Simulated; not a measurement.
# As4Zr2, PBE: a self-consistent calculation at fixed positions

Program: an electronic-structure code (development build), plane waves with its own PAW datasets. The cell is a known structure type with other elements put in, then strained and with its atoms displaced. It was generated, and needn't be a real material.

## Input

Lengths are in Å, energies in eV and positions fractional. Keys for the starting density, mixing and convergence are left out.

```yaml
crystal:
  lattice:
    - [-0.023584, 3.840637, 3.874885]
    - [3.844977, -0.0654, 3.9167]
    - [3.857713, 3.895188, -0.078136]
  atoms:
    - { symbol: As, position: [0.62383, 0.622058, 0.625247] }
    - { symbol: As, position: [0.115575, 0.641037, 0.615215] }
    - { symbol: As, position: [0.63706, 0.601899, 0.126305] }
    - { symbol: As, position: [0.636014, 0.106387, 0.636085] }
    - { symbol: Zr, position: [0.02451, 0.984302, 0.003549] }
    - { symbol: Zr, position: [0.247545, 0.26178, 0.247146] }
kpoints:
  mp_grid: { grid: [4, 4, 4], shift: [0.5, 0.0, 0.5] }
magnetization:
  spin_polarized: false
scf:
  occupations: { method: fermi_dirac }
  lower_state_search: "off"
hamiltonian:
  pseudopotentials: { kind: paw }
  xc: pbe
basis:
  ecutwfc: 420
```

## Result

- Free energy: -27792.0409 eV per cell, -4632.0068 eV per atom (its zero depends on the PAW datasets)
- Energy extrapolated to zero smearing: -27791.9697 eV per cell
- Valence electrons: 84
- k-points at the start of the run: 32
- Spin: not polarised

Electrons near each atom are the smooth valence density's integral over a sphere (radii in Å: As 1.40, Zr 1.40). The spheres may overlap, only waves up to 11 Å⁻¹ are summed, and the values aren't ionic charges.

| Atom | Electrons |
|---|---|
| As 1 | 14.07 |
| As 2 | 14.08 |
| As 3 | 14.05 |
| As 4 | 14.06 |
| Zr 5 | 9.90 |
| Zr 6 | 9.89 |

Long-wave Fourier components of the smooth valence density, as its integral over the cell times exp(-iG·r), in electrons:

| h k l | d, Å | Re | Im |
|---|---|---|---|
| 0 0 1 | 4.557 | -8.71 | 8.70 |
| 0 1 0 | 4.538 | -9.06 | 10.2 |
| 1 0 0 | 4.475 | -7.14 | 9.28 |
| 1 1 1 | 4.438 | -8.28 | -9.86 |
| 1 1 0 | 3.933 | 1.05 | 0.03 |
| 1 0 1 | 3.899 | -2.07 | -1.63 |
| 0 1 1 | 3.863 | -2.38 | 0.90 |
| 0 1 -1 | 2.813 | 10.9 | -4.46 |
| 1 0 -1 | 2.769 | 10.6 | 0.04 |
| 1 -1 0 | 2.748 | 10.3 | -2.78 |
| 1 2 1 | 2.743 | 10.2 | -0.64 |
| 1 1 2 | 2.740 | 10.3 | -1.46 |
| 2 1 1 | 2.728 | 10.2 | -3.37 |
| 1 1 -1 | 2.392 | 16.3 | -15.9 |

This state isn't known to be the ground state.
